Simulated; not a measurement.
# Co2Si2Pr, r2SCAN +U: a self-consistent calculation at fixed positions

Program: an electronic-structure code (development build), plane waves with its own PAW datasets. The cell is a slab in vacuum. It was generated, and needn't be a real material.

## Input

Lengths are in Å, energies in eV and positions fractional. Keys for the starting density, mixing and convergence are left out.

```yaml
crystal:
  lattice:
    - [3.88936, 0.0, 0.0]
    - [2.02844, -5.178277, 0.0]
    - [0.0, 0.0, 20.22862363]
  atoms:
    - { symbol: Co, position: [0.625185, 0.743507, 0.57980334], spin: 3.0 }
    - { symbol: Co, position: [0.198446, 0.610658, 0.48568547], spin: 3.0 }
    - { symbol: Si, position: [0.399819, 0.208593, 0.42019666] }
    - { symbol: Si, position: [0.557039, 0.885712, 0.45284465] }
    - { symbol: Pr, position: [0.913496, 0.180871, 0.53067135], spin: -2.0 }
kpoints:
  mp_grid: { grid: [5, 4, 1], shift: [0.5, 0.0, 0.0] }
magnetization:
  spin_polarized: true
scf:
  occupations: { method: fermi_dirac }
hamiltonian:
  pseudopotentials: { kind: paw }
  xc: r2scan
  hubbard:
    projectors: all-electron-ortho-atomic
    sites:
      - { species: Co, l: d, u_eff: 2.26 }
      - { species: Pr, l: f, u_eff: 3.13 }
efield:
  axis: 3
  dipole_correction: true
  amplitude: -0.232
basis:
  ecutwfc: 500
```

## Result

- Free energy: -18482.0514 eV per cell, -3696.4103 eV per atom (its zero depends on the PAW datasets)
- Energy extrapolated to zero smearing: -18482.0205 eV per cell
- Valence electrons: 55
- k-points at the start of the run: 11
- Spin: collinear
- Total spin moment of the cell: about 1.7 μB

Electrons near each atom are the smooth valence density's integral over a sphere (radii in Å: Co 1.39, Si 1.40, Pr 1.40). The spheres may overlap, only waves up to 11 Å⁻¹ are summed, and the values aren't ionic charges. The spin moments are the program's own, from other spheres that don't overlap.

| Atom | Electrons | Spin moment, μB |
|---|---|---|
| Co 1 | 16.09 | 1.97 |
| Co 2 | 16.40 | 1.91 |
| Si 3 | 3.76 | 0.01 |
| Si 4 | 3.96 | 0.01 |
| Pr 5 | 10.47 | -2.09 |

Long-wave Fourier components of the smooth valence density, as its integral over the cell times exp(-iG·r), in electrons:

| h k l | d, Å | Re | Im |
|---|---|---|---|
| 0 0 1 | 20.229 | -51.2 | 6.02 |
| 0 0 2 | 10.114 | 41.0 | -10.4 |
| 0 0 3 | 6.743 | -27.5 | 11.8 |
| 0 1 0 | 5.178 | -5.59 | 15.7 |
| 0 0 4 | 5.057 | 14.5 | -10.0 |
| 0 1 1 | 5.016 | 0.21 | -13.6 |
| 0 1 -1 | 5.016 | 11.3 | -14.7 |
| 0 1 2 | 4.609 | 2.78 | 8.63 |
| 0 1 -2 | 4.609 | -15.2 | 11.3 |
| 0 1 3 | 4.107 | -2.28 | -1.98 |
| 0 1 -3 | 4.107 | 15.7 | -6.71 |
| 0 0 5 | 4.046 | -4.60 | 5.45 |
| 1 1 0 | 3.660 | -1.43 | -0.63 |
| 1 0 0 | 3.621 | -2.29 | -0.22 |

This state isn't known to be the ground state. An open f shell has many self-consistent states, and a run often ends in a higher one.
